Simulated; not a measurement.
# InSiTe3, a composed functional: a self-consistent calculation at fixed positions

Program: an electronic-structure code (development build), plane waves with its own PAW datasets. The cell is strained, with displaced atoms. It was generated, and needn't be a real material.

## Input

Lengths are in Å, energies in eV and positions fractional. Keys for the starting density, mixing and convergence are left out.

```yaml
crystal:
  lattice:
    - [3.541108, 6.131932, 0.001989]
    - [-3.479786, 6.096527, 0.025674]
    - [-0.023883, 0.016105, 7.127157]
  atoms:
    - { symbol: In, position: [0.292711, 0.342682, 0.536046] }
    - { symbol: Si, position: [0.979082, 0.994856, 0.358449] }
    - { symbol: Te, position: [0.018048, 0.636421, 0.229504] }
    - { symbol: Te, position: [0.381746, 0.941518, 0.235502] }
    - { symbol: Te, position: [0.647376, 0.355803, 0.212259] }
kpoints:
  mp_grid: { grid: [3, 3, 3], shift: [0.5, 0.0, 0.0] }
magnetization:
  spin_polarized: false
scf:
  occupations: { method: gaussian, width: 0.1638 }
  lower_state_search: "off"
hamiltonian:
  pseudopotentials: { kind: paw }
  xc: { exchange: r2scan, correlation: pbesol }
basis:
  ecutwfc: 500
```

## Result

- Free energy: -27272.3062 eV per cell, -5454.4612 eV per atom (its zero depends on the PAW datasets)
- Energy extrapolated to zero smearing: -27272.2622 eV per cell
- Valence electrons: 65
- k-points at the start of the run: 14
- Spin: not polarised

Electrons near each atom are the smooth valence density's integral over a sphere (radii in Å: In 1.40, Si 1.40, Te 1.40). The spheres may overlap, only waves up to 11 Å⁻¹ are summed, and the values aren't ionic charges.

| Atom | Electrons |
|---|---|
| In 1 | 11.25 |
| Si 2 | 2.93 |
| Te 3 | 14.04 |
| Te 4 | 13.91 |
| Te 5 | 13.95 |

Long-wave Fourier components of the smooth valence density, as the integral over the cell of the density times exp(-iG·r), in electrons:

| h k l | d, Å | Re | Im |
|---|---|---|---|
| 0 0 1 | 7.127 | -6.59 | -42.2 |
| 1 0 0 | 6.115 | -4.94 | -10.2 |
| 1 1 0 | 6.114 | -4.65 | 7.46 |
| 0 1 0 | 6.062 | -7.86 | -4.60 |
| 1 1 1 | 4.651 | 4.04 | -10.1 |
| 1 0 -1 | 4.649 | -1.97 | 8.77 |
| 0 1 1 | 4.636 | 8.45 | 8.35 |
| 1 0 1 | 4.633 | 2.60 | 12.3 |
| 1 1 -1 | 4.630 | 9.15 | -4.43 |
| 0 1 -1 | 4.599 | -3.97 | 6.24 |
| 0 0 2 | 3.563 | -23.0 | -11.7 |
| 2 1 0 | 3.541 | -5.04 | 32.5 |
| 1 -1 0 | 3.510 | -10.8 | -18.7 |
| 1 2 0 | 3.510 | -0.50 | -27.7 |

This state isn't known to be the ground state.
